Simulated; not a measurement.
# Mn3F8Cd2, PBE: a self-consistent calculation at fixed positions

Program: an electronic-structure code (development build), plane waves with its own PAW datasets. The cell is a known structure type with other elements put in, then strained and with its atoms displaced. It was generated, and needn't be a real material.

## Input

Lengths are in Å, energies in eV and positions fractional. Keys for the starting density, mixing and convergence are left out.

```yaml
crystal:
  lattice:
    - [-0.027805, 6.114403, -0.015951]
    - [5.512176, -3.083068, -0.03623]
    - [1.71423, 0.004882, -4.91575]
  atoms:
    - { symbol: Mn, position: [0.270433, 0.984908, 0.983464] }
    - { symbol: Mn, position: [0.695075, 0.957025, 0.011029] }
    - { symbol: F, position: [0.086146, 0.17708, 0.115355] }
    - { symbol: F, position: [0.919223, 0.851999, 0.898542] }
    - { symbol: Mn, position: [0.000316, 0.996043, 0.511205] }
    - { symbol: F, position: [0.330573, 0.172014, 0.596214] }
    - { symbol: F, position: [0.142742, 0.844503, 0.403334] }
    - { symbol: F, position: [0.680108, 0.833708, 0.416515] }
    - { symbol: F, position: [0.819, 0.144124, 0.594772] }
    - { symbol: Cd, position: [0.729038, 0.451739, 0.349463] }
    - { symbol: Cd, position: [0.277642, 0.559059, 0.685752] }
    - { symbol: F, position: [0.5986, 0.187847, 0.0835] }
    - { symbol: F, position: [0.408464, 0.825191, 0.965089] }
kpoints:
  mp_grid: { grid: [4, 4, 4], shift: [0.0, 0.5, 0.5] }
magnetization:
  spin_polarized: false
scf:
  occupations: { method: fermi_dirac }
  lower_state_search: "off"
hamiltonian:
  pseudopotentials: { kind: paw }
  xc: pbe
basis:
  ecutwfc: 420
```

## Result

- Free energy: -34663.7687 eV per cell, -2666.4437 eV per atom (its zero depends on the PAW datasets)
- Energy extrapolated to zero smearing: -34663.5073 eV per cell
- Valence electrons: 141
- k-points at the start of the run: 32
- Spin: not polarised

Electrons near each atom are the smooth valence density's integral over a sphere (radii in Å: Mn 1.40, F 0.96, Cd 1.40). The spheres may overlap, only waves up to 11 Å⁻¹ are summed, and the values aren't ionic charges.

| Atom | Electrons |
|---|---|
| Mn 1 | 15.95 |
| Mn 2 | 16.16 |
| F 3 | 6.72 |
| F 4 | 6.80 |
| Mn 5 | 16.09 |
| F 6 | 6.77 |
| F 7 | 6.78 |
| F 8 | 6.77 |
| F 9 | 6.75 |
| Cd 10 | 18.60 |
| Cd 11 | 18.62 |
| F 12 | 6.75 |
| F 13 | 7.10 |

Long-wave Fourier components of the smooth valence density, as its integral over the cell times exp(-iG·r), in electrons:

| h k l | d, Å | Re | Im |
|---|---|---|---|
| 1 -1 0 | 5.289 | 5.43 | -0.01 |
| 1 0 0 | 5.241 | 3.12 | 0.50 |
| 0 1 0 | 5.177 | 31.7 | 5.32 |
| 0 0 1 | 4.902 | -3.53 | 1.26 |
| 0 1 1 | 4.369 | 16.9 | 4.47 |
| 1 0 1 | 3.941 | 10.6 | -4.58 |
| 1 -1 -1 | 3.939 | 8.30 | 3.39 |
| 1 -1 1 | 3.328 | -36.7 | 4.79 |
| 1 0 -1 | 3.303 | -40.5 | -4.44 |
| 0 1 -1 | 3.079 | 28.6 | 3.81 |
| 2 -1 0 | 3.057 | 18.6 | -2.26 |
| 1 -2 0 | 3.019 | 24.5 | -0.03 |
| 1 1 0 | 2.992 | 18.4 | -0.19 |
| 1 -2 -1 | 2.990 | -39.6 | -3.85 |

This state isn't known to be the ground state.
